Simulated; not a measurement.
# ErS4Bi2Cl, a composed functional: a self-consistent calculation at fixed positions

Program: an electronic-structure code (development build), plane waves with its own PAW datasets. The cell is a known structure type with other elements put in, at an estimated volume. It was generated, and needn't be a real material.

## Input

Lengths are in Å, energies in eV and positions fractional. Keys for the starting density, mixing and convergence are left out.

```yaml
crystal:
  lattice:
    - [4.242892, 0.0, 0.0]
    - [0.0, 4.242892, 0.0]
    - [0.0, 0.0, 9.805053]
  atoms:
    - { symbol: Er, position: [0.0, 0.0, 0.0], spin: 3.0 }
    - { symbol: S, position: [0.5, 0.0, 0.848] }
    - { symbol: S, position: [0.0, 0.5, 0.848] }
    - { symbol: S, position: [0.5, 0.0, 0.152] }
    - { symbol: S, position: [0.0, 0.5, 0.152] }
    - { symbol: Bi, position: [0.5, 0.5, 0.7196] }
    - { symbol: Bi, position: [0.5, 0.5, 0.2804] }
    - { symbol: Cl, position: [0.0, 0.0, 0.5] }
kpoints:
  mp_grid: { grid: [4, 4, 2], shift: [0.5, 0.5, 0.0] }
magnetization:
  spin_polarized: true
scf:
  occupations: { method: fermi_dirac }
hamiltonian:
  pseudopotentials: { kind: paw }
  xc: { exchange: r2scan, correlation: pbe }
basis:
  ecutwfc: 500
```

## Result

- Free energy: -41628.5842 eV per cell, -5203.5730 eV per atom (its zero depends on the PAW datasets)
- Energy extrapolated to zero smearing: -41628.5703 eV per cell
- Valence electrons: 83
- k-points at the start of the run: 16 (the crystal's symmetry wasn't imposed)
- Spin: collinear
- Total spin moment of the cell: about 3.0 μB

Electrons near each atom are the smooth valence density's integral over a sphere (radii in Å: Er 1.40, S 1.32, Bi 1.40, Cl 1.28). The spheres may overlap, only waves up to 11 Å⁻¹ are summed, and the values aren't ionic charges. The spin moments are the program's own, from other spheres that don't overlap.

| Atom | Electrons | Spin moment, μB |
|---|---|---|
| Er 1 | 20.20 | 2.92 |
| S 2 | 5.77 | 0.00 |
| S 3 | 5.76 | 0.00 |
| S 4 | 5.77 | 0.00 |
| S 5 | 5.76 | 0.00 |
| Bi 6 | 12.88 | 0.00 |
| Bi 7 | 12.88 | 0.00 |
| Cl 8 | 6.17 | 0.00 |

Long-wave Fourier components of the smooth valence density, as its integral over the cell times exp(-iG·r), in electrons:

| h k l | d, Å | Re | Im |
|---|---|---|---|
| 0 0 1 | 9.805 | 21.8 | 0.00 |
| 0 0 2 | 4.902 | -3.12 | 0.00 |
| 0 1 0 | 4.243 | 1.72 | 0.00 |
| 1 0 0 | 4.243 | 1.72 | 0.00 |
| 0 1 1 | 3.894 | 15.7 | 0.00 |
| 0 1 -1 | 3.894 | 15.7 | 0.00 |
| 1 0 1 | 3.894 | 15.7 | 0.00 |
| 1 0 -1 | 3.894 | 15.7 | 0.00 |
| 0 0 3 | 3.268 | 8.50 | 0.00 |
| 0 1 2 | 3.208 | 34.5 | 0.00 |
| 0 1 -2 | 3.208 | 34.5 | 0.00 |
| 1 0 2 | 3.208 | 34.5 | 0.00 |
| 1 0 -2 | 3.208 | 34.5 | 0.00 |
| 1 1 0 | 3.000 | 22.7 | 0.00 |

This state isn't known to be the ground state. An open f shell has many self-consistent states, and a run often ends in a higher one.
